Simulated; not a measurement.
# Rh3B2La, r2SCAN: a self-consistent calculation at fixed positions

Program: an electronic-structure code (development build), plane waves with its own PAW datasets. The cell is a known structure type with other elements put in, then strained and with its atoms displaced. It was generated, and needn't be a real material.

## Input

Lengths are in Å, energies in eV and positions fractional. Keys for the starting density, mixing and convergence are left out.

```yaml
crystal:
  lattice:
    - [5.574117, 0.009289, -0.043021]
    - [2.77901, -4.866898, -0.042201]
    - [0.075485, -0.013741, -3.293773]
  atoms:
    - { symbol: Rh, position: [0.490363, 0.479191, 0.457736] }
    - { symbol: Rh, position: [0.988836, 0.519966, 0.517652] }
    - { symbol: B, position: [0.31679, 0.347064, 0.078459] }
    - { symbol: B, position: [0.639764, 0.681422, 0.916847] }
    - { symbol: La, position: [0.014752, 0.998372, 0.969609] }
    - { symbol: Rh, position: [0.474296, 0.006359, 0.481211] }
kpoints:
  mp_grid: { grid: [4, 4, 6], shift: [0.5, 0.5, 0.5] }
magnetization:
  spin_polarized: false
scf:
  occupations: { method: fermi_dirac, width: 0.0102 }
  lower_state_search: "off"
hamiltonian:
  pseudopotentials: { kind: paw }
  xc: r2scan
basis:
  ecutwfc: 500
```

## Result

- Free energy: -25826.6972 eV per cell, -4304.4495 eV per atom (its zero depends on the PAW datasets)
- Energy extrapolated to zero smearing: -25826.6962 eV per cell
- Valence electrons: 68
- k-points at the start of the run: 48
- Spin: not polarised

Electrons near each atom are the smooth valence density's integral over a sphere (radii in Å: Rh 1.40, B 1.15, La 1.40). The spheres may overlap, only waves up to 11 Å⁻¹ are summed, and the values aren't ionic charges.

| Atom | Electrons |
|---|---|
| Rh 1 | 16.53 |
| Rh 2 | 16.48 |
| B 3 | 3.00 |
| B 4 | 2.74 |
| La 5 | 8.25 |
| Rh 6 | 16.50 |

Long-wave Fourier components of the smooth valence density, as its integral over the cell times exp(-iG·r), in electrons:

| h k l | d, Å | Re | Im |
|---|---|---|---|
| 0 1 0 | 4.871 | -8.94 | -0.36 |
| 1 0 0 | 4.844 | -9.13 | -3.14 |
| 1 1 0 | 4.829 | -9.21 | 1.06 |
| 0 0 1 | 3.293 | -26.8 | -2.22 |
| 1 -1 0 | 2.810 | -4.14 | -4.55 |
| 1 2 0 | 2.801 | -4.02 | -6.23 |
| 2 1 0 | 2.786 | -4.60 | -0.07 |
| 1 1 1 | 2.760 | 14.0 | -3.34 |
| 1 0 1 | 2.752 | 10.4 | 6.42 |
| 0 1 1 | 2.739 | 10.2 | 1.56 |
| 0 1 -1 | 2.717 | 13.1 | -0.55 |
| 1 0 -1 | 2.695 | 12.7 | -4.29 |
| 1 1 -1 | 2.683 | 10.9 | 0.41 |
| 0 2 0 | 2.436 | 27.1 | -0.35 |

This state isn't known to be the ground state.
